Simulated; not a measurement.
# Li4Al2Cd, a composed functional: a self-consistent calculation at fixed positions

Program: an electronic-structure code (development build), plane waves with its own PAW datasets. The cell is a known structure type with other elements put in, at an estimated volume. It was generated, and needn't be a real material.

## Input

Lengths are in Å, energies in eV and positions fractional. Keys for the starting density, mixing and convergence are left out.

```yaml
crystal:
  lattice:
    - [0.0, 4.918025, 0.0]
    - [4.918025, 0.0, 0.0]
    - [2.459013, 2.459013, -4.569733]
  atoms:
    - { symbol: Li, position: [0.405, 0.405, 0.73] }
    - { symbol: Li, position: [0.595, 0.135, 0.27] }
    - { symbol: Li, position: [0.865, 0.865, 0.73] }
    - { symbol: Li, position: [0.135, 0.595, 0.27] }
    - { symbol: Al, position: [0.75, 0.25, 0.5] }
    - { symbol: Al, position: [0.5, 0.5, 0.0] }
    - { symbol: Cd, position: [0.0, 0.0, 0.0] }
kpoints:
  mp_grid: { grid: [4, 4, 4], shift: [0.0, 0.0, 0.0] }
magnetization:
  spin_polarized: false
scf:
  occupations: { method: tetrahedron }
  lower_state_search: "off"
hamiltonian:
  pseudopotentials: { kind: paw }
  xc: { exchange: { slater: 0.61, pbe: 0.39 }, correlation: vwn5 }
basis:
  ecutwfc: 420
```

## Result

- Free energy: -10054.9733 eV per cell, -1436.4248 eV per atom (its zero depends on the PAW datasets)
- Valence electrons: 38
- k-points at the start of the run: 14
- Spin: not polarised

Electrons near each atom are the smooth valence density's integral over a sphere (radii in Å: Li 1.40, Al 1.40, Cd 1.40). The spheres may overlap, only waves up to 11 Å⁻¹ are summed, and the values aren't ionic charges.

| Atom | Electrons |
|---|---|
| Li 1 | 3.40 |
| Li 2 | 3.40 |
| Li 3 | 3.40 |
| Li 4 | 3.40 |
| Al 5 | 2.24 |
| Al 6 | 2.26 |
| Cd 7 | 18.93 |

Long-wave Fourier components of the smooth valence density, as its integral over the cell times exp(-iG·r), in electrons:

| h k l | d, Å | Re | Im |
|---|---|---|---|
| 0 0 1 | 4.570 | 15.5 | 0.00 |
| 0 1 0 | 4.331 | 14.1 | -1.52 |
| 1 0 0 | 4.331 | 14.1 | 1.52 |
| 0 1 1 | 4.331 | 14.1 | 1.52 |
| 1 0 1 | 4.331 | 14.1 | -1.52 |
| 1 -1 0 | 3.478 | 15.0 | 0.00 |
| 1 1 1 | 3.478 | 15.0 | 0.00 |
| 1 1 0 | 2.767 | 13.2 | 6.78 |
| 1 1 2 | 2.767 | 13.2 | -6.78 |
| 1 -1 1 | 2.767 | 13.2 | 6.78 |
| 1 -1 -1 | 2.767 | 13.2 | -6.78 |
| 0 1 2 | 2.590 | 12.5 | -0.25 |
| 1 0 2 | 2.590 | 12.5 | 0.25 |
| 0 1 -1 | 2.590 | 12.5 | 0.25 |

This state isn't known to be the ground state.
